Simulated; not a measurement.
# Ti2O2Cl2, a composed functional: a self-consistent calculation at fixed positions

Program: an electronic-structure code (development build), plane waves with its own PAW datasets. The cell is a known structure type with other elements put in, at an estimated volume. It was generated, and needn't be a real material.

## Input

Lengths are in Å, energies in eV and positions fractional. Keys for the starting density, mixing and convergence are left out.

```yaml
crystal:
  lattice:
    - [3.83334719, 0.0, 0.0]
    - [0.0, 8.1266972, 0.0]
    - [0.0, 0.0, 3.37334636]
  atoms:
    - { symbol: Ti, position: [0.0, 0.097, 0.5], spin: 1.0 }
    - { symbol: Ti, position: [0.5, 0.903, 0.0], spin: -1.0 }
    - { symbol: O, position: [0.0, 0.917, 0.0] }
    - { symbol: O, position: [0.5, 0.083, 0.5] }
    - { symbol: Cl, position: [0.0, 0.305, 0.0] }
    - { symbol: Cl, position: [0.5, 0.695, 0.5] }
kpoints:
  mp_grid: { grid: [5, 3, 5], shift: [0, 0, 0] }
magnetization:
  spin_polarized: true
scf:
  occupations: { method: fermi_dirac }
hamiltonian:
  pseudopotentials: { kind: paw }
  xc:
    exchange: pbe
    correlation: pbe
    exx: { coeff: 0.197, omega: 0.197 }
basis:
  ecutwfc: 420
```

## Result

- Free energy: -8302.1056 eV per cell, -1383.6843 eV per atom (its zero depends on the PAW datasets)
- Energy extrapolated to zero smearing: -8302.1042 eV per cell
- Valence electrons: 50
- k-points at the start of the run: 18
- Spin: collinear
- Total spin moment of the cell: about 0.0 μB

Electrons near each atom are the smooth valence density's integral over a sphere (radii in Å: Ti 1.40, O 0.95, Cl 1.28). The spheres may overlap, only waves up to 11 Å⁻¹ are summed, and the values aren't ionic charges. The spin moments are the program's own, from other spheres that don't overlap.

| Atom | Electrons | Spin moment, μB |
|---|---|---|
| Ti 1 | 11.46 | 0.66 |
| Ti 2 | 11.46 | -0.66 |
| O 3 | 5.81 | 0.04 |
| O 4 | 5.81 | -0.04 |
| Cl 5 | 6.30 | 0.01 |
| Cl 6 | 6.30 | -0.01 |

Long-wave Fourier components of the smooth valence density, as its integral over the cell times exp(-iG·r), in electrons:

| h k l | d, Å | Re | Im |
|---|---|---|---|
| 0 1 0 | 8.127 | 23.6 | 0.00 |
| 0 2 0 | 4.063 | 3.67 | 0.00 |
| 1 1 0 | 3.467 | 0.00 | -12.2 |
| 1 -1 0 | 3.467 | 0.00 | 12.2 |
| 0 1 1 | 3.116 | 0.00 | 6.02 |
| 0 1 -1 | 3.116 | 0.00 | 6.02 |
| 1 2 0 | 2.788 | 0.00 | -1.60 |
| 1 -2 0 | 2.788 | 0.00 | 1.60 |
| 0 3 0 | 2.709 | 1.74 | 0.00 |
| 0 2 1 | 2.595 | 0.00 | 22.4 |
| 0 2 -1 | 2.595 | 0.00 | 22.4 |
| 1 0 1 | 2.532 | 0.67 | 0.00 |
| 1 0 -1 | 2.532 | 0.67 | 0.00 |
| 1 1 1 | 2.418 | -4.78 | 0.00 |

This state isn't known to be the ground state.
